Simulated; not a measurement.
# Rh5Re, a composed functional: a self-consistent calculation at fixed positions

Program: an electronic-structure code (development build), plane waves with its own PAW datasets. The cell is a known structure type with other elements put in, at an estimated volume. It was generated, and needn't be a real material.

## Input

Lengths are in Å, energies in eV and positions fractional. Keys for the starting density, mixing and convergence are left out.

```yaml
crystal:
  lattice:
    - [2.43583087, 4.21897908, 0.0]
    - [-2.43583087, 4.21897908, 0.0]
    - [0.0, 0.0, 4.06666377]
  atoms:
    - { symbol: Rh, position: [0.3333, 0.3334, 0.0] }
    - { symbol: Rh, position: [0.6666, 0.6667, 0.0] }
    - { symbol: Re, position: [0.0, 0.0, 0.0] }
    - { symbol: Rh, position: [0.5, 0.5, 0.5] }
    - { symbol: Rh, position: [0.5, 0.0, 0.5] }
    - { symbol: Rh, position: [0.0, 0.5, 0.5] }
kpoints:
  mp_grid: { grid: [3, 3, 3], shift: [0, 0, 0] }
magnetization:
  spin_polarized: false
scf:
  occupations: { method: fermi_dirac }
hamiltonian:
  pseudopotentials: { kind: paw }
  xc: { exchange: pbe, correlation: pbe, exx: { coeff: 0.415 } }
basis:
  ecutwfc: 420
```

## Result

The hybrid ran on the mesh above. Its free energy and density were then corrected to a 4×4×5 mesh, by adding the change that a PBE run showed between the two meshes.

- Free energy: -42885.4186 eV per cell, -7147.5698 eV per atom (its zero depends on the PAW datasets)
- Valence electrons: 100
- k-points at the start of the run: 8
- Spin: not polarised

Electrons near each atom are the smooth valence density's integral over a sphere (radii in Å: Rh 1.40, Re 1.40). The spheres may overlap, only waves up to 11 Å⁻¹ are summed, and the values aren't ionic charges.

| Atom | Electrons |
|---|---|
| Rh 1 | 16.89 |
| Rh 2 | 16.89 |
| Re 3 | 13.07 |
| Rh 4 | 16.99 |
| Rh 5 | 17.00 |
| Rh 6 | 17.00 |

Long-wave Fourier components of the smooth valence density, as its integral over the cell times exp(-iG·r), in electrons:

| h k l | d, Å | Re | Im |
|---|---|---|---|
| 0 1 0 | 4.219 | -15.8 | 0.00 |
| 1 0 0 | 4.219 | -15.8 | 0.00 |
| 1 1 0 | 4.219 | -15.8 | 0.00 |
| 0 0 1 | 4.067 | -2.65 | 0.00 |
| 0 1 1 | 2.928 | 7.76 | 0.00 |
| 0 1 -1 | 2.928 | 7.76 | 0.00 |
| 1 0 1 | 2.928 | 7.76 | 0.00 |
| 1 0 -1 | 2.928 | 7.76 | 0.00 |
| 1 1 1 | 2.928 | 7.78 | 0.00 |
| 1 1 -1 | 2.928 | 7.78 | 0.00 |
| 1 -1 0 | 2.436 | 14.7 | 0.01 |
| 1 2 0 | 2.436 | 14.7 | -0.01 |
| 2 1 0 | 2.436 | 14.7 | 0.01 |
| 0 2 0 | 2.110 | 19.3 | 0.00 |

This state isn't known to be the ground state.
